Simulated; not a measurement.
# Ce2, r2SCAN: a self-consistent calculation at fixed positions

Program: an electronic-structure code (development build), plane waves with its own PAW datasets. The cell is strained, with displaced atoms. It was generated, and needn't be a real material.

## Input

Lengths are in Å, energies in eV and positions fractional. Keys for the starting density, mixing and convergence are left out.

```yaml
crystal:
  lattice:
    - [1.5114226, 2.88411524, 0.03950233]
    - [1.52509975, -2.89115988, -0.07749206]
    - [0.06441311, -0.10217289, -5.18797028]
  atoms:
    - { symbol: Ce, position: [0.09070322, 0.87800472, 0.74347318], spin: 1.0 }
    - { symbol: Ce, position: [0.87466204, 0.09715302, 0.25486508], spin: 1.0 }
kpoints:
  mp_grid: { grid: [7, 7, 4], shift: [0.5, 0.5, 0.0] }
magnetization:
  spin_polarized: true
  magnetic_field: 36.78
scf:
  occupations: { method: fermi_dirac }
hamiltonian:
  pseudopotentials: { kind: paw }
  xc: r2scan
basis:
  ecutwfc: 500
```

## Result

- Free energy: -13179.2752 eV per cell, -6589.6376 eV per atom (its zero depends on the PAW datasets)
- Energy extrapolated to zero smearing: -13179.2060 eV per cell
- Valence electrons: 24
- k-points at the start of the run: 99
- Spin: collinear, with every site's spin moment under 0.01 μB

Electrons near each atom are the smooth valence density's integral over a sphere (radii in Å: Ce 1.40). The spheres may overlap, only waves up to 11 Å⁻¹ are summed, and the values aren't ionic charges.

| Atom | Electrons |
|---|---|
| Ce 1 | 9.85 |
| Ce 2 | 9.85 |

Long-wave Fourier components of the smooth valence density, as its integral over the cell times exp(-iG·r), in electrons:

| h k l | d, Å | Re | Im |
|---|---|---|---|
| 0 0 1 | 5.184 | -0.65 | 0.00 |
| 1 -1 0 | 2.886 | 1.77 | 0.05 |
| 0 1 0 | 2.691 | 5.68 | 0.45 |
| 1 0 0 | 2.683 | 5.67 | 0.62 |
| 0 0 2 | 2.592 | -6.64 | -0.07 |
| 1 -1 -1 | 2.565 | -6.39 | -0.16 |
| 1 -1 1 | 2.480 | 5.73 | 0.21 |
| 0 1 1 | 2.429 | -3.75 | -0.31 |
| 1 0 1 | 2.386 | 3.15 | 0.36 |
| 1 0 -1 | 2.379 | -3.50 | -0.36 |
| 0 1 -1 | 2.350 | 3.07 | 0.22 |
| 1 -1 -2 | 1.968 | -0.32 | -0.01 |
| 0 1 2 | 1.906 | -1.56 | -0.14 |
| 1 -1 2 | 1.891 | -0.51 | -0.02 |

This state isn't known to be the ground state. An open f shell has many self-consistent states, and a run often ends in a higher one.
